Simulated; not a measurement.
# Co8Tm2S2, PBEsol: a self-consistent calculation at fixed positions

Program: an electronic-structure code (development build), plane waves with its own PAW datasets. The cell is a known structure type with other elements put in, at an estimated volume. It was generated, and needn't be a real material.

## Input

Lengths are in Å, energies in eV and positions fractional. Keys for the starting density, mixing and convergence are left out.

```yaml
crystal:
  lattice:
    - [5.319064, 0.0, 0.0]
    - [-2.659532, 4.606449, 0.0]
    - [0.0, 0.0, 7.417735]
  atoms:
    - { symbol: Co, position: [0.3333, 0.6667, 0.0] }
    - { symbol: Co, position: [0.6666, 0.3333, 0.0] }
    - { symbol: Tm, position: [0.0, 0.0, 0.0] }
    - { symbol: Co, position: [0.5, 0.0, 0.287] }
    - { symbol: Co, position: [0.5, 0.5, 0.287] }
    - { symbol: Co, position: [0.0, 0.5, 0.287] }
    - { symbol: Co, position: [0.0, 0.5, 0.713] }
    - { symbol: Co, position: [0.5, 0.5, 0.713] }
    - { symbol: Co, position: [0.5, 0.0, 0.713] }
    - { symbol: S, position: [0.3333, 0.6667, 0.5] }
    - { symbol: S, position: [0.6666, 0.3333, 0.5] }
    - { symbol: Tm, position: [0.0, 0.0, 0.5] }
kpoints:
  mp_grid: { grid: [4, 4, 3], shift: [0.0, 0.0, 0.0] }
magnetization:
  spin_polarized: false
scf:
  occupations: { method: fermi_dirac }
  lower_state_search: "off"
hamiltonian:
  pseudopotentials: { kind: paw }
  xc: pbesol
basis:
  ecutwfc: 420
```

## Result

- Free energy: -68105.5554 eV per cell, -5675.4629 eV per atom (its zero depends on the PAW datasets)
- Energy extrapolated to zero smearing: -68104.8007 eV per cell
- Valence electrons: 194
- k-points at the start of the run: 14
- Spin: not polarised

Electrons near each atom are the smooth valence density's integral over a sphere (radii in Å: Co 1.39, Tm 1.40, S 1.32). The spheres may overlap, only waves up to 11 Å⁻¹ are summed, and the values aren't ionic charges.

| Atom | Electrons |
|---|---|
| Co 1 | 16.46 |
| Co 2 | 16.46 |
| Tm 3 | 20.76 |
| Co 4 | 16.93 |
| Co 5 | 16.93 |
| Co 6 | 16.93 |
| Co 7 | 16.93 |
| Co 8 | 16.93 |
| Co 9 | 16.93 |
| S 10 | 6.02 |
| S 11 | 6.02 |
| Tm 12 | 21.03 |

Long-wave Fourier components of the smooth valence density, as its integral over the cell times exp(-iG·r), in electrons:

| h k l | d, Å | Re | Im |
|---|---|---|---|
| 0 0 1 | 7.418 | -0.38 | 0.00 |
| 0 1 0 | 4.606 | -10.4 | 0.00 |
| 1 0 0 | 4.606 | -10.5 | -0.01 |
| 1 -1 0 | 4.606 | -10.5 | -0.01 |
| 0 1 1 | 3.913 | -4.03 | 0.00 |
| 0 1 -1 | 3.913 | -4.03 | 0.00 |
| 1 0 1 | 3.913 | -4.04 | 0.00 |
| 1 0 -1 | 3.913 | -4.04 | 0.00 |
| 1 -1 1 | 3.913 | -4.04 | 0.00 |
| 1 -1 -1 | 3.913 | -4.04 | 0.00 |
| 0 0 2 | 3.709 | -4.72 | 0.00 |
| 0 1 2 | 2.889 | 38.1 | 0.00 |
| 0 1 -2 | 2.889 | 38.1 | 0.00 |
| 1 0 2 | 2.889 | 38.1 | 0.00 |

This state isn't known to be the ground state.
